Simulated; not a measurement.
# Be2O2, PBE: a self-consistent calculation at fixed positions

Program: an electronic-structure code (development build), plane waves with its own PAW datasets. The cell is disordered. It was generated, and needn't be a real material.

## Input

Lengths are in Å, energies in eV and positions fractional. Keys for the starting density, mixing and convergence are left out.

```yaml
crystal:
  lattice:
    - [3.331308, -0.37211, -0.43287]
    - [0.065661, 3.657388, -0.266297]
    - [-0.822092, -0.37265, 2.686898]
  atoms:
    - { symbol: Be, position: [0.637797, 0.610051, 0.39327] }
    - { symbol: Be, position: [0.039178, 0.222736, 0.783644] }
    - { symbol: O, position: [0.603502, 0.03576, 0.029954] }
    - { symbol: O, position: [0.078702, 0.804866, 0.143368] }
kpoints:
  mp_grid: { grid: [6, 5, 7], shift: [0.0, 0.0, 0.5] }
magnetization:
  spin_polarized: false
scf:
  occupations: { method: gaussian, width: 0.0889 }
  lower_state_search: "off"
hamiltonian:
  pseudopotentials: { kind: paw }
  xc: pbe
basis:
  ecutwfc: 420
```

## Result

- Free energy: -1316.8270 eV per cell, -329.2067 eV per atom (its zero depends on the PAW datasets)
- Energy extrapolated to zero smearing: -1316.8265 eV per cell
- Valence electrons: 16
- k-points at the start of the run: 106
- Spin: not polarised

Electrons near each atom are the smooth valence density's integral over a sphere (radii in Å: Be 1.31, O 0.95). The spheres may overlap, only waves up to 11 Å⁻¹ are summed, and the values aren't ionic charges.

| Atom | Electrons |
|---|---|
| Be 1 | 2.09 |
| Be 2 | 2.13 |
| O 3 | 5.63 |
| O 4 | 5.63 |

Long-wave Fourier components of the smooth valence density, as the integral over the cell of the density times exp(-iG·r), in electrons:

| h k l | d, Å | Re | Im |
|---|---|---|---|
| 0 1 0 | 3.530 | 5.90 | 3.21 |
| 1 0 0 | 3.057 | 0.52 | 0.81 |
| 1 -1 0 | 2.551 | -3.92 | -2.13 |
| 1 0 -1 | 2.535 | 0.09 | 2.71 |
| 0 0 1 | 2.518 | 6.15 | -3.72 |
| 0 1 -1 | 2.359 | 1.53 | 2.62 |
| 1 1 -1 | 2.176 | -2.82 | 5.51 |
| 1 1 0 | 2.127 | 0.34 | 4.56 |
| 1 -1 -1 | 1.959 | -0.83 | -1.42 |
| 0 1 1 | 1.837 | 4.83 | -0.21 |
| 0 2 0 | 1.765 | 0.29 | 0.46 |
| 1 -2 0 | 1.665 | -4.34 | 0.01 |
| 0 2 -1 | 1.662 | -0.02 | -1.09 |
| 1 -1 1 | 1.661 | -3.56 | 0.17 |

This state isn't known to be the ground state.
